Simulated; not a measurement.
# S6P2Ag2, a composed functional: a self-consistent calculation at fixed positions

Program: an electronic-structure code (development build), plane waves with its own PAW datasets. The cell matches entry 2105351 of the Crystallography Open Database, at 1.031 times its volume per atom.

## Input

Lengths are in Å, energies in eV and positions fractional. Keys for the starting density, mixing and convergence are left out.

```yaml
crystal:
  lattice:
    - [5.662002, 3.534584, 0.0]
    - [5.662002, -3.534584, 0.0]
    - [1.585734, -3.534584, -5.441755]
  atoms:
    - { symbol: S, position: [0.1818, 0.1349, 0.0469] }
    - { symbol: S, position: [0.8182, 0.8651, 0.9531] }
    - { symbol: P, position: [0.3455, 0.937, 0.4085] }
    - { symbol: P, position: [0.6545, 0.063, 0.5915] }
    - { symbol: S, position: [0.279, 0.221, 0.5] }
    - { symbol: S, position: [0.721, 0.779, 0.5] }
    - { symbol: S, position: [0.2905, 0.6485, 0.642] }
    - { symbol: S, position: [0.7095, 0.3515, 0.358] }
    - { symbol: Ag, position: [0.2715, 0.7285, 0.0] }
    - { symbol: Ag, position: [0.7285, 0.2715, 0.0] }
kpoints:
  mp_grid: { grid: [2, 2, 2], shift: [0, 0, 0] }
magnetization:
  spin_polarized: false
scf:
  occupations: { method: fermi_dirac }
hamiltonian:
  pseudopotentials: { kind: paw }
  xc: { exchange: pbe, correlation: pbe, exx: { coeff: 0.29 } }
basis:
  ecutwfc: 420
```

## Result

The hybrid ran on the mesh above. Its free energy and density were then corrected to a 3×4×4 mesh, by adding the change that a PBE run showed between the two meshes.

- Free energy: -22119.4613 eV per cell, -2211.9461 eV per atom (its zero depends on the PAW datasets)
- Valence electrons: 84
- k-points at the start of the run: 6
- Spin: not polarised

Electrons near each atom are the smooth valence density's integral over a sphere (radii in Å: S 1.32, P 1.39, Ag 1.40). The spheres may overlap, only waves up to 11 Å⁻¹ are summed, and the values aren't ionic charges.

| Atom | Electrons |
|---|---|
| S 1 | 5.47 |
| S 2 | 5.47 |
| P 3 | 5.44 |
| P 4 | 5.44 |
| S 5 | 5.46 |
| S 6 | 5.46 |
| S 7 | 5.45 |
| S 8 | 5.45 |
| Ag 9 | 17.93 |
| Ag 10 | 17.93 |

Long-wave Fourier components of the smooth valence density, as the integral over the cell of the density times exp(-iG·r), in electrons:

| h k l | d, Å | Re | Im |
|---|---|---|---|
| 0 1 1 | 5.574 | -8.65 | 0.00 |
| 1 0 0 | 5.574 | -8.65 | 0.00 |
| 0 0 1 | 5.442 | 21.2 | 0.00 |
| 1 1 0 | 5.436 | 27.4 | 0.00 |
| 0 1 0 | 4.900 | 3.83 | 0.00 |
| 1 0 -1 | 4.900 | 3.83 | 0.00 |
| 1 1 1 | 4.532 | 24.5 | 0.00 |
| 1 -1 -1 | 3.535 | -15.6 | 0.00 |
| 1 1 -1 | 3.400 | 33.7 | 0.00 |
| 1 0 1 | 3.328 | 3.84 | 0.00 |
| 0 1 2 | 3.328 | 3.84 | 0.00 |
| 1 2 1 | 3.326 | -10.6 | 0.00 |
| 2 1 0 | 3.326 | -10.6 | 0.00 |
| 1 -1 0 | 2.964 | -20.6 | 0.00 |

This state isn't known to be the ground state.
